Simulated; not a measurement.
# Sr4Zn4As6, r2SCAN: a self-consistent calculation at fixed positions

Program: an electronic-structure code (development build), plane waves with its own PAW datasets. The cell is strained, with displaced atoms. It was generated, and needn't be a real material.

## Input

Lengths are in Å, energies in eV and positions fractional. Keys for the starting density, mixing and convergence are left out.

```yaml
crystal:
  lattice:
    - [0.029338, 4.328857, -0.033892]
    - [8.213758, -2.108805, 0.048769]
    - [-1.072137, 2.233744, -9.828786]
  atoms:
    - { symbol: Sr, position: [0.259753, 0.876668, 0.32933] }
    - { symbol: Sr, position: [0.629834, 0.105425, 0.663019] }
    - { symbol: Sr, position: [0.385289, 0.7445, 0.948562] }
    - { symbol: Sr, position: [0.570557, 0.277433, 0.059088] }
    - { symbol: Zn, position: [0.059833, 0.770042, 0.681944] }
    - { symbol: Zn, position: [0.976874, 0.239509, 0.305868] }
    - { symbol: Zn, position: [0.425113, 0.452858, 0.660151] }
    - { symbol: Zn, position: [0.615679, 0.543366, 0.351087] }
    - { symbol: As, position: [0.083074, 0.036207, 0.879804] }
    - { symbol: As, position: [0.949381, 0.952448, 0.13468] }
    - { symbol: As, position: [0.163145, 0.504388, 0.201095] }
    - { symbol: As, position: [0.820808, 0.479263, 0.792853] }
    - { symbol: As, position: [0.397983, 0.238038, 0.454784] }
    - { symbol: As, position: [0.622096, 0.760406, 0.55838] }
kpoints:
  mp_grid: { grid: [5, 3, 2], shift: [0.0, 0.0, 0.5] }
magnetization:
  spin_polarized: false
scf:
  occupations: { method: fermi_dirac }
  lower_state_search: "off"
hamiltonian:
  pseudopotentials: { kind: paw }
  xc: r2scan
basis:
  ecutwfc: 500
```

## Result

- Free energy: -56722.6558 eV per cell, -4051.6183 eV per atom (its zero depends on the PAW datasets)
- Energy extrapolated to zero smearing: -56722.6486 eV per cell
- Valence electrons: 178
- k-points at the start of the run: 15
- Spin: not polarised

Electrons near each atom are the smooth valence density's integral over a sphere (radii in Å: Sr 1.40, Zn 1.40, As 1.40). The spheres may overlap, only waves up to 11 Å⁻¹ are summed, and the values aren't ionic charges.

| Atom | Electrons |
|---|---|
| Sr 1 | 8.08 |
| Sr 2 | 8.10 |
| Sr 3 | 8.00 |
| Sr 4 | 8.02 |
| Zn 5 | 11.22 |
| Zn 6 | 11.21 |
| Zn 7 | 11.24 |
| Zn 8 | 11.13 |
| As 9 | 14.07 |
| As 10 | 14.09 |
| As 11 | 14.20 |
| As 12 | 14.16 |
| As 13 | 14.17 |
| As 14 | 14.23 |

Long-wave Fourier components of the smooth valence density, as its integral over the cell times exp(-iG·r), in electrons:

| h k l | d, Å | Re | Im |
|---|---|---|---|
| 0 0 1 | 9.807 | -12.8 | -0.11 |
| 0 1 0 | 8.174 | -7.18 | 0.03 |
| 0 1 -1 | 6.664 | 25.0 | -0.54 |
| 0 1 1 | 5.954 | -0.52 | 0.08 |
| 0 0 2 | 4.903 | -20.2 | -3.84 |
| 0 1 -2 | 4.434 | 5.72 | 0.62 |
| 1 0 0 | 4.119 | 2.59 | -3.74 |
| 1 -1 1 | 4.114 | 10.7 | -0.73 |
| 1 0 1 | 4.095 | 18.1 | -12.1 |
| 0 2 0 | 4.087 | 7.52 | 7.09 |
| 1 -1 0 | 4.041 | 23.1 | -10.9 |
| 0 1 2 | 4.008 | 35.5 | 0.61 |
| 0 2 -1 | 3.935 | 25.9 | 2.00 |
| 0 2 1 | 3.628 | 30.9 | 3.17 |

This state isn't known to be the ground state.
